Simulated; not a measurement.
# F6I2Sn4, r2SCAN: a self-consistent calculation at fixed positions

Program: an electronic-structure code (development build), plane waves with its own PAW datasets. The cell matches entry 2106885 of the Crystallography Open Database, at 0.977 times its volume per atom.

## Input

Lengths are in Å, energies in eV and positions fractional. Keys for the starting density, mixing and convergence are left out.

```yaml
crystal:
  lattice:
    - [0.0, 4.336852, 0.0]
    - [6.698259, -2.168426, 0.0]
    - [0.0, 0.0, -9.267033]
  atoms:
    - { symbol: F, position: [0.2085, 0.417, 0.462] }
    - { symbol: F, position: [0.7915, 0.583, 0.962] }
    - { symbol: F, position: [0.2085, 0.417, 0.038] }
    - { symbol: F, position: [0.7915, 0.583, 0.538] }
    - { symbol: I, position: [0.0167, 0.0334, 0.75] }
    - { symbol: I, position: [0.9833, 0.9666, 0.25] }
    - { symbol: F, position: [0.2887, 0.5774, 0.75] }
    - { symbol: F, position: [0.7113, 0.4226, 0.25] }
    - { symbol: Sn, position: [0.362, 0.724, 0.5641] }
    - { symbol: Sn, position: [0.638, 0.276, 0.0641] }
    - { symbol: Sn, position: [0.362, 0.724, 0.9359] }
    - { symbol: Sn, position: [0.638, 0.276, 0.4359] }
kpoints:
  mp_grid: { grid: [4, 3, 2], shift: [0.0, 0.5, 0.0] }
magnetization:
  spin_polarized: false
scf:
  occupations: { method: fermi_dirac }
  lower_state_search: "off"
hamiltonian:
  pseudopotentials: { kind: paw }
  xc: r2scan
basis:
  ecutwfc: 500
```

## Result

- Free energy: -44074.2070 eV per cell, -3672.8506 eV per atom (its zero depends on the PAW datasets)
- Energy extrapolated to zero smearing: -44074.2070 eV per cell
- Valence electrons: 132
- k-points at the start of the run: 14
- Spin: not polarised

Electrons near each atom are the smooth valence density's integral over a sphere (radii in Å: F 0.96, I 1.40, Sn 1.40). The spheres may overlap, only waves up to 11 Å⁻¹ are summed, and the values aren't ionic charges.

| Atom | Electrons |
|---|---|
| F 1 | 6.73 |
| F 2 | 6.73 |
| F 3 | 6.73 |
| F 4 | 6.73 |
| I 5 | 15.10 |
| I 6 | 15.10 |
| F 7 | 6.82 |
| F 8 | 6.82 |
| Sn 9 | 12.12 |
| Sn 10 | 12.12 |
| Sn 11 | 12.12 |
| Sn 12 | 12.12 |

Long-wave Fourier components of the smooth valence density, as the integral over the cell of the density times exp(-iG·r), in electrons:

| h k l | d, Å | Re | Im |
|---|---|---|---|
| 0 1 0 | 6.698 | -13.0 | 0.00 |
| 0 1 1 | 5.429 | -20.6 | 0.00 |
| 0 1 -1 | 5.429 | 20.6 | 0.00 |
| 0 0 2 | 4.633 | 12.6 | 0.00 |
| 1 0 0 | 4.126 | 2.64 | 0.00 |
| 1 -1 0 | 4.126 | 2.64 | 0.00 |
| 0 1 2 | 3.811 | -35.7 | 0.00 |
| 0 1 -2 | 3.811 | -35.7 | 0.00 |
| 1 0 1 | 3.769 | 19.8 | 0.00 |
| 1 0 -1 | 3.769 | -19.8 | 0.00 |
| 1 -1 1 | 3.769 | -19.8 | 0.00 |
| 1 -1 -1 | 3.769 | 19.8 | 0.00 |
| 0 2 0 | 3.349 | 5.04 | 0.00 |
| 0 2 1 | 3.150 | 26.4 | 0.00 |

This state isn't known to be the ground state.
